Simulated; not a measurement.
# InN, HSE06: a self-consistent calculation at fixed positions

Program: an electronic-structure code (development build), plane waves with its own PAW datasets. The cell is strained, with displaced atoms. It was generated, and needn't be a real material.

## Input

Lengths are in Å, energies in eV and positions fractional. Keys for the starting density, mixing and convergence are left out.

```yaml
crystal:
  lattice:
    - [-0.100618, 2.313386, 2.259155]
    - [2.24743, -0.051684, 2.21022]
    - [2.235775, 2.252798, -0.04003]
  atoms:
    - { symbol: In, position: [0.504003, 0.475871, 0.475577] }
    - { symbol: "N", position: [0.053002, 0.009208, 0.942578] }
kpoints:
  mp_grid: { grid: [4, 5, 5], shift: [0, 0, 0] }
magnetization:
  spin_polarized: false
scf:
  occupations: { method: fermi_dirac, width: 0.0526 }
hamiltonian:
  pseudopotentials: { kind: paw }
  xc: hse06
basis:
  ecutwfc: 420
```

## Result

The hybrid ran on the mesh above. Its free energy and density were then corrected to a 7×7×7 mesh, by adding the change that a PBE run showed between the two meshes.

- Free energy: -5984.8032 eV per cell, -2992.4016 eV per atom (its zero depends on the PAW datasets)
- Valence electrons: 18
- k-points at the start of the run: 51
- Spin: not polarised

Electrons near each atom are the smooth valence density's integral over a sphere (radii in Å: In 1.40, N 1.02). The spheres may overlap, only waves up to 11 Å⁻¹ are summed, and the values aren't ionic charges.

| Atom | Electrons |
|---|---|
| In 1 | 11.71 |
| N 2 | 4.95 |

Long-wave Fourier components of the smooth valence density, as the integral over the cell of the density times exp(-iG·r), in electrons:

| h k l | d, Å | Re | Im |
|---|---|---|---|
| 1 0 0 | 2.719 | -3.84 | -0.89 |
| 0 1 0 | 2.641 | -3.52 | -1.20 |
| 0 0 1 | 2.626 | -3.70 | 0.08 |
| 1 1 1 | 2.564 | -3.27 | -1.90 |
| 1 0 1 | 2.307 | 8.39 | 0.82 |
| 0 1 1 | 2.289 | 7.97 | 2.51 |
| 1 1 0 | 2.253 | 7.95 | -0.25 |
| 1 -1 0 | 1.666 | 4.83 | -1.00 |
| 1 0 -1 | 1.638 | 4.41 | -1.44 |
| 2 1 1 | 1.614 | 4.42 | 0.41 |
| 0 1 -1 | 1.610 | 4.48 | -0.51 |
| 1 1 2 | 1.587 | 4.06 | 1.75 |
| 1 2 1 | 1.575 | 4.06 | 1.24 |
| 1 -1 -1 | 1.414 | -1.78 | 0.35 |

This state isn't known to be the ground state.
